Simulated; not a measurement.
# Tl3Sm3Mg3, PBE: a self-consistent calculation at fixed positions

Program: an electronic-structure code (development build), plane waves with its own PAW datasets. The cell is disordered. It was generated, and needn't be a real material.

## Input

Lengths are in Å, energies in eV and positions fractional. Keys for the starting density, mixing and convergence are left out.

```yaml
crystal:
  lattice:
    - [6.631582, -1.137688, 1.229201]
    - [-0.777042, 6.87495, -0.692445]
    - [-0.499016, -0.294063, 5.607796]
  atoms:
    - { symbol: Tl, position: [0.975163, 0.299155, 0.765331] }
    - { symbol: Tl, position: [0.561438, 0.335572, 0.969784] }
    - { symbol: Tl, position: [0.023014, 0.676986, 0.609943] }
    - { symbol: Sm, position: [0.111245, 0.12991, 0.189458] }
    - { symbol: Sm, position: [0.417981, 0.518151, 0.564226] }
    - { symbol: Sm, position: [0.427086, 0.816041, 0.126238] }
    - { symbol: Mg, position: [0.278423, 0.069123, 0.658382] }
    - { symbol: Mg, position: [0.644544, 0.97057, 0.650635] }
    - { symbol: Mg, position: [0.736007, 0.283209, 0.371078] }
kpoints:
  mp_grid: { grid: [3, 3, 3], shift: [0.5, 0.0, 0.0] }
magnetization:
  spin_polarized: false
scf:
  occupations: { method: fermi_dirac }
  lower_state_search: "off"
hamiltonian:
  pseudopotentials: { kind: paw }
  xc: pbe
basis:
  ecutwfc: 420
```

## Result

- Free energy: -64822.2760 eV per cell, -7202.4751 eV per atom (its zero depends on the PAW datasets)
- Energy extrapolated to zero smearing: -64821.0340 eV per cell
- Valence electrons: 117
- k-points at the start of the run: 14
- Spin: not polarised

Electrons near each atom are the smooth valence density's integral over a sphere (radii in Å: Tl 1.40, Sm 1.40, Mg 1.40). The spheres may overlap, only waves up to 11 Å⁻¹ are summed, and the values aren't ionic charges.

| Atom | Electrons |
|---|---|
| Tl 1 | 11.50 |
| Tl 2 | 11.44 |
| Tl 3 | 11.35 |
| Sm 4 | 13.75 |
| Sm 5 | 13.81 |
| Sm 6 | 13.69 |
| Mg 7 | 9.13 |
| Mg 8 | 9.07 |
| Mg 9 | 9.03 |

Long-wave Fourier components of the smooth valence density, as its integral over the cell times exp(-iG·r), in electrons:

| h k l | d, Å | Re | Im |
|---|---|---|---|
| 0 1 0 | 6.607 | 2.43 | -17.2 |
| 1 0 0 | 6.531 | -9.95 | -9.98 |
| 0 0 1 | 5.570 | -10.8 | 11.4 |
| 1 -1 0 | 5.476 | -5.99 | 4.32 |
| 0 1 -1 | 4.527 | 7.27 | 1.80 |
| 1 0 1 | 4.379 | -7.42 | 2.62 |
| 1 -1 1 | 4.237 | 2.23 | -4.71 |
| 1 0 -1 | 4.110 | -3.24 | -5.20 |
| 1 1 0 | 4.105 | 11.5 | -14.9 |
| 0 1 1 | 4.033 | 6.61 | -12.2 |
| 1 -1 -1 | 3.641 | 0.34 | 1.89 |
| 1 1 -1 | 3.357 | 15.2 | -2.26 |
| 1 -2 0 | 3.351 | 4.03 | 11.6 |
| 2 -1 0 | 3.321 | -2.33 | -22.1 |

This state isn't known to be the ground state.
